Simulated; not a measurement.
# Tl2Au6Rb4, r2SCAN: a self-consistent calculation at fixed positions

Program: an electronic-structure code (development build), plane waves with its own PAW datasets. The cell is disordered. It was generated, and needn't be a real material.

## Input

Lengths are in Å, energies in eV and positions fractional. Keys for the starting density, mixing and convergence are left out.

```yaml
crystal:
  lattice:
    - [8.804052, 2.443151, -1.292779]
    - [-0.001134, 5.893417, 0.311397]
    - [-0.732031, -0.901623, 6.875551]
  atoms:
    - { symbol: Tl, position: [0.993078, 0.144089, 0.040678] }
    - { symbol: Tl, position: [0.813632, 0.222159, 0.643193] }
    - { symbol: Au, position: [0.634294, 0.911961, 0.281812] }
    - { symbol: Au, position: [0.07012, 0.827776, 0.752019] }
    - { symbol: Au, position: [0.204897, 0.197389, 0.843751] }
    - { symbol: Au, position: [0.980559, 0.442089, 0.47594] }
    - { symbol: Au, position: [0.671104, 0.24462, 0.992812] }
    - { symbol: Au, position: [0.079052, 0.844295, 0.373244] }
    - { symbol: Rb, position: [0.303372, 0.174661, 0.379613] }
    - { symbol: Rb, position: [0.493864, 0.619532, 0.641629] }
    - { symbol: Rb, position: [0.848774, 0.697538, 0.986417] }
    - { symbol: Rb, position: [0.373531, 0.617913, 0.096912] }
kpoints:
  mp_grid: { grid: [2, 3, 3], shift: [0.5, 0.0, 0.0] }
magnetization:
  spin_polarized: false
scf:
  occupations: { method: fermi_dirac }
  lower_state_search: "off"
hamiltonian:
  pseudopotentials: { kind: paw }
  xc: r2scan
basis:
  ecutwfc: 500
```

## Result

- Free energy: -115009.2652 eV per cell, -9584.1054 eV per atom (its zero depends on the PAW datasets)
- Energy extrapolated to zero smearing: -115009.2258 eV per cell
- Valence electrons: 176
- k-points at the start of the run: 9
- Spin: not polarised

Electrons near each atom are the smooth valence density's integral over a sphere (radii in Å: Tl 1.40, Au 1.40, Rb 1.40). The spheres may overlap, only waves up to 11 Å⁻¹ are summed, and the values aren't ionic charges.

| Atom | Electrons |
|---|---|
| Tl 1 | 11.48 |
| Tl 2 | 11.35 |
| Au 3 | 17.77 |
| Au 4 | 17.94 |
| Au 5 | 17.83 |
| Au 6 | 17.78 |
| Au 7 | 17.83 |
| Au 8 | 17.86 |
| Rb 9 | 7.52 |
| Rb 10 | 7.48 |
| Rb 11 | 7.55 |
| Rb 12 | 7.50 |

Long-wave Fourier components of the smooth valence density, as its integral over the cell times exp(-iG·r), in electrons:

| h k l | d, Å | Re | Im |
|---|---|---|---|
| 1 0 0 | 8.606 | 39.3 | 2.44 |
| 0 0 1 | 6.709 | 1.96 | 3.39 |
| 1 0 -1 | 6.127 | -27.1 | -8.90 |
| 0 1 0 | 5.704 | 20.8 | -10.3 |
| 1 1 0 | 5.405 | 13.7 | -0.08 |
| 1 0 1 | 4.724 | -4.05 | 22.1 |
| 1 1 -1 | 4.615 | 5.85 | -15.1 |
| 0 1 -1 | 4.362 | -7.06 | -10.6 |
| 0 1 1 | 4.329 | 24.2 | -27.4 |
| 2 0 0 | 4.303 | 11.5 | -33.0 |
| 1 -1 0 | 4.293 | -4.21 | -5.46 |
| 2 0 -1 | 4.150 | -19.3 | 2.73 |
| 2 1 0 | 3.931 | -0.70 | -0.14 |
| 1 1 1 | 3.895 | 20.7 | 20.4 |

This state isn't known to be the ground state.
